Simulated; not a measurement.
# As4Nd2Ni4, PBE +U: a self-consistent calculation at fixed positions

Program: an electronic-structure code (development build), plane waves with its own PAW datasets. The cell is strained, with displaced atoms. It was generated, and needn't be a real material.

## Input

Lengths are in Å, energies in eV and positions fractional. Keys for the starting density, mixing and convergence are left out.

```yaml
crystal:
  lattice:
    - [4.1634, -0.008609, 1.3e-05]
    - [-0.008609, 4.152742, 0.012709]
    - [3.1e-05, 0.030964, 10.124716]
  atoms:
    - { symbol: As, position: [0.762473, 0.29394, 0.483627] }
    - { symbol: As, position: [0.275732, 0.770753, 0.486855] }
    - { symbol: As, position: [0.189515, 0.197546, 0.863742] }
    - { symbol: As, position: [0.720877, 0.760716, 0.171127] }
    - { symbol: Nd, position: [0.257436, 0.27156, 0.263345], spin: 3.0 }
    - { symbol: Nd, position: [0.687479, 0.748156, 0.729405], spin: 3.0 }
    - { symbol: Ni, position: [0.672537, 0.238336, 0.023502], spin: 2.0 }
    - { symbol: Ni, position: [0.206962, 0.726273, 0.990317], spin: 2.0 }
    - { symbol: Ni, position: [0.229119, 0.191851, 0.644009], spin: 2.0 }
    - { symbol: Ni, position: [0.754731, 0.800106, 0.389891], spin: 2.0 }
kpoints:
  mp_grid: { grid: [4, 4, 2], shift: [0.5, 0.0, 0.5] }
magnetization:
  spin_polarized: true
scf:
  occupations: { method: fermi_dirac }
hamiltonian:
  pseudopotentials: { kind: paw }
  xc: pbe
  hubbard:
    projectors: all-electron-ortho-atomic
    sites:
      - { species: Nd, l: f, u_eff: 6.98 }
      - { species: Ni, l: d, u_eff: 5.01 }
basis:
  ecutwfc: 420
```

## Result

- Free energy: -57441.4765 eV per cell, -5744.1476 eV per atom (its zero depends on the PAW datasets)
- Energy extrapolated to zero smearing: -57441.4274 eV per cell
- Valence electrons: 160
- k-points at the start of the run: 16
- Spin: collinear
- Total spin moment of the cell: about 8.0 μB

Electrons near each atom are the smooth valence density's integral over a sphere (radii in Å: As 1.40, Nd 1.40, Ni 1.38). The spheres may overlap, only waves up to 11 Å⁻¹ are summed, and the values aren't ionic charges. The spin moments are the program's own, from other spheres that don't overlap.

| Atom | Electrons | Spin moment, μB |
|---|---|---|
| As 1 | 14.31 | -0.01 |
| As 2 | 14.35 | 0.00 |
| As 3 | 14.35 | -0.01 |
| As 4 | 14.33 | -0.01 |
| Nd 5 | 11.52 | 3.01 |
| Nd 6 | 11.41 | 2.99 |
| Ni 7 | 17.41 | 0.92 |
| Ni 8 | 17.43 | 0.92 |
| Ni 9 | 17.98 | -0.01 |
| Ni 10 | 18.50 | 0.01 |

Long-wave Fourier components of the smooth valence density, as its integral over the cell times exp(-iG·r), in electrons:

| h k l | d, Å | Re | Im |
|---|---|---|---|
| 0 0 1 | 10.125 | -4.64 | -3.43 |
| 0 0 2 | 5.062 | 26.8 | 3.15 |
| 1 0 0 | 4.163 | -3.24 | -1.07 |
| 0 1 0 | 4.153 | 10.9 | 1.13 |
| 1 0 1 | 3.851 | 25.3 | -0.76 |
| 1 0 -1 | 3.850 | -27.9 | -10.6 |
| 0 1 1 | 3.850 | 15.3 | -0.37 |
| 0 1 -1 | 3.834 | -22.3 | -9.15 |
| 0 0 3 | 3.375 | 11.3 | -8.97 |
| 0 1 2 | 3.220 | -12.7 | 3.33 |
| 1 0 2 | 3.216 | -1.89 | 7.91 |
| 1 0 -2 | 3.216 | 1.20 | -6.24 |
| 0 1 -2 | 3.201 | 7.12 | 1.00 |
| 1 -1 0 | 2.946 | 12.4 | -2.18 |

This state isn't known to be the ground state. An open f shell has many self-consistent states, and a run often ends in a higher one.
